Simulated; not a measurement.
# NGeCa3, a composed functional: a self-consistent calculation at fixed positions

Program: an electronic-structure code (development build), plane waves with its own PAW datasets. The cell matches entry 1527231 of the Crystallography Open Database, at 0.978 times its volume per atom.

## Input

Lengths are in Å, energies in eV and positions fractional. Keys for the starting density, mixing and convergence are left out.

```yaml
crystal:
  lattice:
    - [4.722736, 0.0, 0.0]
    - [0.0, 4.722736, 0.0]
    - [0.0, 0.0, 4.722736]
  atoms:
    - { symbol: "N", position: [0.5, 0.5, 0.5] }
    - { symbol: Ge, position: [0.0, 0.0, 0.0] }
    - { symbol: Ca, position: [0.0, 0.5, 0.5] }
    - { symbol: Ca, position: [0.5, 0.0, 0.5] }
    - { symbol: Ca, position: [0.5, 0.5, 0.0] }
kpoints:
  mp_grid: { grid: [4, 4, 4], shift: [0.0, 0.0, 0.0] }
magnetization:
  spin_polarized: false
scf:
  occupations: { method: gaussian, width: 0.2471 }
  lower_state_search: "off"
hamiltonian:
  pseudopotentials: { kind: paw }
  xc:
    exchange: { pbe: { weight: 1.0, kappa: 0.52, mu: 0.2442 } }
    correlation: pbe
basis:
  ecutwfc: 420
```

## Result

- Free energy: -10142.3762 eV per cell, -2028.4752 eV per atom (its zero depends on the PAW datasets)
- Energy extrapolated to zero smearing: -10142.3360 eV per cell
- Valence electrons: 49
- k-points at the start of the run: 10
- Spin: not polarised

Electrons near each atom are the smooth valence density's integral over a sphere (radii in Å: N 1.02, Ge 1.40, Ca 1.40). The spheres may overlap, only waves up to 11 Å⁻¹ are summed, and the values aren't ionic charges.

| Atom | Electrons |
|---|---|
| N 1 | 4.81 |
| Ge 2 | 12.80 |
| Ca 3 | 8.63 |
| Ca 4 | 8.63 |
| Ca 5 | 8.63 |

Long-wave Fourier components of the smooth valence density, as its integral over the cell times exp(-iG·r), in electrons:

| h k l | d, Å | Re | Im |
|---|---|---|---|
| 0 0 1 | 4.723 | -0.21 | 0.00 |
| 0 1 0 | 4.723 | -0.21 | 0.00 |
| 1 0 0 | 4.723 | -0.21 | 0.00 |
| 0 1 1 | 3.340 | 8.08 | 0.00 |
| 0 1 -1 | 3.340 | 8.08 | 0.00 |
| 1 0 1 | 3.340 | 8.08 | 0.00 |
| 1 0 -1 | 3.340 | 8.08 | 0.00 |
| 1 1 0 | 3.340 | 8.08 | 0.00 |
| 1 -1 0 | 3.340 | 8.08 | 0.00 |
| 1 1 1 | 2.727 | 21.4 | 0.00 |
| 1 1 -1 | 2.727 | 21.4 | 0.00 |
| 1 -1 1 | 2.727 | 21.4 | 0.00 |
| 1 -1 -1 | 2.727 | 21.4 | 0.00 |
| 0 0 2 | 2.361 | 24.4 | 0.00 |

This state isn't known to be the ground state.
